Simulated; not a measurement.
# Sr4Fe2F2O6, a composed functional: a self-consistent calculation at fixed positions

Program: an electronic-structure code (development build), plane waves with its own PAW datasets. The cell matches entry 4511818 of the Crystallography Open Database, at 1.026 times its volume per atom.

## Input

Lengths are in Å, energies in eV and positions fractional. Keys for the starting density, mixing and convergence are left out.

```yaml
crystal:
  lattice:
    - [3.897878, 0.0, 0.0]
    - [0.0, 3.897878, 0.0]
    - [0.0, 0.0, 13.281876]
  atoms:
    - { symbol: Sr, position: [0.25, 0.25, 0.1219] }
    - { symbol: Sr, position: [0.75, 0.75, 0.8781] }
    - { symbol: Sr, position: [0.25, 0.25, 0.39498] }
    - { symbol: Sr, position: [0.75, 0.75, 0.60502] }
    - { symbol: Fe, position: [0.75, 0.75, 0.27216] }
    - { symbol: Fe, position: [0.25, 0.25, 0.72784] }
    - { symbol: F, position: [0.75, 0.75, 0.0674] }
    - { symbol: F, position: [0.25, 0.25, 0.9326] }
    - { symbol: O, position: [0.25, 0.75, 0.2461] }
    - { symbol: O, position: [0.75, 0.25, 0.2461] }
    - { symbol: O, position: [0.75, 0.25, 0.7539] }
    - { symbol: O, position: [0.25, 0.75, 0.7539] }
    - { symbol: O, position: [0.75, 0.75, 0.4188] }
    - { symbol: O, position: [0.25, 0.25, 0.5812] }
kpoints:
  mp_grid: { grid: [5, 5, 2], shift: [0.0, 0.0, 0.5] }
magnetization:
  spin_polarized: false
scf:
  occupations: { method: fermi_dirac }
  lower_state_search: "off"
hamiltonian:
  pseudopotentials: { kind: paw }
  xc: { exchange: rpbe, correlation: lda }
basis:
  ecutwfc: 420
```

## Result

- Free energy: -28518.4401 eV per cell, -2037.0314 eV per atom (its zero depends on the PAW datasets)
- Energy extrapolated to zero smearing: -28518.2428 eV per cell
- Valence electrons: 122
- k-points at the start of the run: 6
- Spin: not polarised

Electrons near each atom are the smooth valence density's integral over a sphere (radii in Å: Sr 1.40, Fe 1.40, F 0.96, O 0.95). The spheres may overlap, only waves up to 11 Å⁻¹ are summed, and the values aren't ionic charges.

| Atom | Electrons |
|---|---|
| Sr 1 | 8.06 |
| Sr 2 | 8.06 |
| Sr 3 | 8.07 |
| Sr 4 | 8.07 |
| Fe 5 | 16.18 |
| Fe 6 | 16.18 |
| F 7 | 6.72 |
| F 8 | 6.72 |
| O 9 | 5.72 |
| O 10 | 5.72 |
| O 11 | 5.72 |
| O 12 | 5.72 |
| O 13 | 5.66 |
| O 14 | 5.66 |

Long-wave Fourier components of the smooth valence density, as its integral over the cell times exp(-iG·r), in electrons:

| h k l | d, Å | Re | Im |
|---|---|---|---|
| 0 0 1 | 13.282 | -2.87 | 0.00 |
| 0 0 2 | 6.641 | -31.7 | 0.00 |
| 0 0 3 | 4.427 | 9.03 | 0.00 |
| 0 1 1 | 3.740 | 19.6 | 0.00 |
| 0 1 -1 | 3.740 | -19.6 | 0.00 |
| 1 0 1 | 3.740 | 19.6 | 0.00 |
| 1 0 -1 | 3.740 | -19.6 | 0.00 |
| 0 1 2 | 3.362 | -6.58 | 0.00 |
| 0 1 -2 | 3.362 | 6.58 | 0.00 |
| 1 0 2 | 3.362 | -6.58 | 0.00 |
| 1 0 -2 | 3.362 | 6.58 | 0.00 |
| 0 0 4 | 3.321 | 14.1 | 0.00 |
| 0 1 3 | 2.926 | -16.0 | 0.00 |
| 0 1 -3 | 2.926 | 16.0 | 0.00 |

This state isn't known to be the ground state.
